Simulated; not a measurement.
# Ba2, r2SCAN: a self-consistent calculation at fixed positions

Program: an electronic-structure code (development build), plane waves with its own PAW datasets. The system is an isolated atom, molecule or cluster in a periodic box.

## Input

Lengths are in Å, energies in eV and positions fractional. Keys for the starting density, mixing and convergence are left out.

```yaml
crystal:
  lattice:
    - [12.112674, 0.0, 0.0]
    - [0.0, 11.253036, 0.0]
    - [0.0, 0.0, 13.958746]
  atoms:
    - { symbol: Ba, position: [0.075122, 0.694212, 0.269313] }
    - { symbol: Ba, position: [0.165005, 0.842825, 0.904389] }
kpoints:
  mp_grid: { grid: [1, 1, 1], shift: [0.0, 0.0, 0.0] }
magnetization:
  spin_polarized: false
scf:
  occupations: { method: cold, width: 0.082 }
  lower_state_search: "off"
hamiltonian:
  pseudopotentials: { kind: paw }
  xc: r2scan
basis:
  ecutwfc: 500
```

## Result

- Free energy: -11925.0672 eV per cell, -5962.5336 eV per atom (its zero depends on the PAW datasets)
- Energy extrapolated to zero smearing: -11925.0672 eV per cell
- Valence electrons: 20
- k-points at the start of the run: 1
- Spin: not polarised

Electrons near each atom are the smooth valence density's integral over a sphere (radii in Å: Ba 1.40). The spheres may overlap, only waves up to 11 Å⁻¹ are summed, and the values aren't ionic charges.

| Atom | Electrons |
|---|---|
| Ba 1 | 7.19 |
| Ba 2 | 7.19 |

Long-wave Fourier components of the smooth valence density, as its integral over the cell times exp(-iG·r), in electrons:

| h k l | d, Å | Re | Im |
|---|---|---|---|
| 0 0 1 | 13.959 | 6.56 | -3.98 |
| 1 0 0 | 12.113 | 12.7 | -11.9 |
| 0 1 0 | 11.253 | 1.85 | 15.8 |
| 1 0 1 | 9.149 | 2.95 | -10.6 |
| 1 0 -1 | 9.149 | 2.40 | -0.51 |
| 0 1 1 | 8.761 | 7.99 | 10.2 |
| 0 1 -1 | 8.761 | 0.26 | -0.57 |
| 1 1 0 | 8.244 | 9.13 | 7.69 |
| 1 -1 0 | 8.244 | -9.54 | -12.9 |
| 1 1 1 | 7.099 | 14.0 | 2.18 |
| 1 1 -1 | 7.099 | -1.52 | -4.52 |
| 1 -1 1 | 7.099 | -3.44 | -1.40 |
| 1 -1 -1 | 7.099 | -0.81 | -8.77 |
| 0 0 2 | 6.979 | -4.60 | 8.85 |

This state isn't known to be the ground state.
